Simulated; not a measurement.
# Be2O2, a composed functional: a self-consistent calculation at fixed positions

Program: an electronic-structure code (development build), plane waves with its own PAW datasets. The cell is strained, with displaced atoms. It was generated, and needn't be a real material.

## Input

Lengths are in Å, energies in eV and positions fractional. Keys for the starting density, mixing and convergence are left out.

```yaml
crystal:
  lattice:
    - [2.766153, -0.00233, -0.001945]
    - [-1.385095, 2.39355, 0.002975]
    - [-0.003157, 0.003754, 4.486377]
  atoms:
    - { symbol: Be, position: [0.353305, 0.677897, 0.012948] }
    - { symbol: Be, position: [0.683492, 0.357271, 0.499139] }
    - { symbol: O, position: [0.330759, 0.660086, 0.374428] }
    - { symbol: O, position: [0.656601, 0.328004, 0.879054] }
kpoints:
  mp_grid: { grid: [7, 7, 4], shift: [0.0, 0.0, 0.5] }
magnetization:
  spin_polarized: false
scf:
  occupations: { method: methfessel_paxton, width: 0.2961 }
  lower_state_search: "off"
hamiltonian:
  pseudopotentials: { kind: paw }
  xc: { exchange: { rpw86: 0.57, b88: 0.43 }, correlation: pbe }
basis:
  ecutwfc: 420
```

## Result

- Free energy: -1336.6373 eV per cell, -334.1593 eV per atom (its zero depends on the PAW datasets)
- Energy extrapolated to zero smearing: -1336.6373 eV per cell
- Valence electrons: 16
- k-points at the start of the run: 98
- Spin: not polarised

Electrons near each atom are the smooth valence density's integral over a sphere (radii in Å: Be 1.31, O 0.95). The spheres may overlap, only waves up to 11 Å⁻¹ are summed, and the values aren't ionic charges.

| Atom | Electrons |
|---|---|
| Be 1 | 4.00 |
| Be 2 | 3.84 |
| O 3 | 5.91 |
| O 4 | 5.88 |

Long-wave Fourier components of the smooth valence density, as the integral over the cell of the density times exp(-iG·r), in electrons:

| h k l | d, Å | Re | Im |
|---|---|---|---|
| 0 0 1 | 4.486 | 0.12 | -0.19 |
| 1 -1 0 | 2.397 | -3.89 | 0.01 |
| 1 0 0 | 2.393 | -4.25 | -0.15 |
| 0 1 0 | 2.392 | -4.13 | -0.11 |
| 0 0 2 | 2.243 | 0.53 | 7.13 |
| 1 -1 -1 | 2.116 | -4.13 | -3.99 |
| 0 1 1 | 2.112 | 4.18 | -3.66 |
| 1 -1 1 | 2.112 | 4.08 | -3.87 |
| 1 0 -1 | 2.112 | 3.75 | 3.92 |
| 1 0 1 | 2.111 | -4.21 | 3.69 |
| 0 1 -1 | 2.110 | -3.86 | -4.06 |
| 1 -1 -2 | 1.639 | -0.04 | 1.95 |
| 0 1 2 | 1.638 | 0.02 | -2.31 |
| 1 0 -2 | 1.637 | -0.16 | 2.37 |

This state isn't known to be the ground state.
